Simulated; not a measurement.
# Rb6Ti2O3, PBE: a self-consistent calculation at fixed positions

Program: an electronic-structure code (development build), plane waves with its own PAW datasets. The system is an isolated atom, molecule or cluster in a periodic box.

## Input

Lengths are in Å, energies in eV and positions fractional. Keys for the starting density, mixing and convergence are left out.

```yaml
crystal:
  lattice:
    - [17.657325, 0.0, 0.0]
    - [0.0, 17.710439, 0.0]
    - [0.0, 0.0, 15.267842]
  atoms:
    - { symbol: Rb, position: [0.507172603, 0.493941102, 0.428168187] }
    - { symbol: Rb, position: [0.353323334, 0.504434892, 0.542825228] }
    - { symbol: Rb, position: [0.554223744, 0.697305783, 0.510057036] }
    - { symbol: Rb, position: [0.39705173, 0.697491695, 0.605293565] }
    - { symbol: Rb, position: [0.46087607, 0.302508305, 0.350904528] }
    - { symbol: Rb, position: [0.303418254, 0.310727185, 0.465512105] }
    - { symbol: Ti, position: [0.56789497, 0.532306933, 0.649095472] }
    - { symbol: O, position: [0.484622924, 0.55915578, 0.617440075] }
    - { symbol: O, position: [0.627992485, 0.533162009, 0.562574538] }
    - { symbol: Ti, position: [0.696581746, 0.547672872, 0.47277324] }
    - { symbol: O, position: [0.661405217, 0.467819875, 0.406399586] }
kpoints:
  mp_grid: { grid: [1, 1, 1], shift: [0.0, 0.0, 0.0] }
magnetization:
  spin_polarized: false
scf:
  occupations: { method: gaussian, width: 0.037 }
  lower_state_search: "off"
hamiltonian:
  pseudopotentials: { kind: paw }
  xc: pbe
basis:
  ecutwfc: 420
```

## Result

- Free energy: -26301.8897 eV per cell, -2391.0809 eV per atom (its zero depends on the PAW datasets)
- Energy extrapolated to zero smearing: -26301.8842 eV per cell
- Valence electrons: 96
- k-points at the start of the run: 1
- Spin: not polarised

Electrons near each atom are the smooth valence density's integral over a sphere (radii in Å: Rb 1.40, Ti 1.40, O 0.95). The spheres may overlap, only waves up to 11 Å⁻¹ are summed, and the values aren't ionic charges.

| Atom | Electrons |
|---|---|
| Rb 1 | 7.47 |
| Rb 2 | 7.46 |
| Rb 3 | 7.46 |
| Rb 4 | 7.45 |
| Rb 5 | 7.44 |
| Rb 6 | 7.44 |
| Ti 7 | 12.53 |
| O 8 | 5.77 |
| O 9 | 5.81 |
| Ti 10 | 11.29 |
| O 11 | 5.52 |

Long-wave Fourier components of the smooth valence density, as its integral over the cell times exp(-iG·r), in electrons:

| h k l | d, Å | Re | Im |
|---|---|---|---|
| 0 1 0 | 17.710 | -69.4 | 8.27 |
| 1 0 0 | 17.657 | -68.3 | 5.85 |
| 0 0 1 | 15.268 | -78.3 | 6.02 |
| 1 1 0 | 12.504 | 38.0 | -22.3 |
| 1 -1 0 | 12.504 | 59.3 | -4.17 |
| 0 1 1 | 11.564 | 39.6 | -15.7 |
| 0 1 -1 | 11.564 | 74.3 | -0.83 |
| 1 0 1 | 11.549 | 54.7 | -12.1 |
| 1 0 -1 | 11.549 | 52.7 | 1.74 |
| 1 1 1 | 9.674 | -15.4 | 32.8 |
| 1 1 -1 | 9.674 | -41.6 | 7.34 |
| 1 -1 1 | 9.674 | -64.1 | 5.05 |
| 1 -1 -1 | 9.674 | -32.9 | -1.52 |
| 0 2 0 | 8.855 | 26.0 | -14.0 |

This state isn't known to be the ground state.
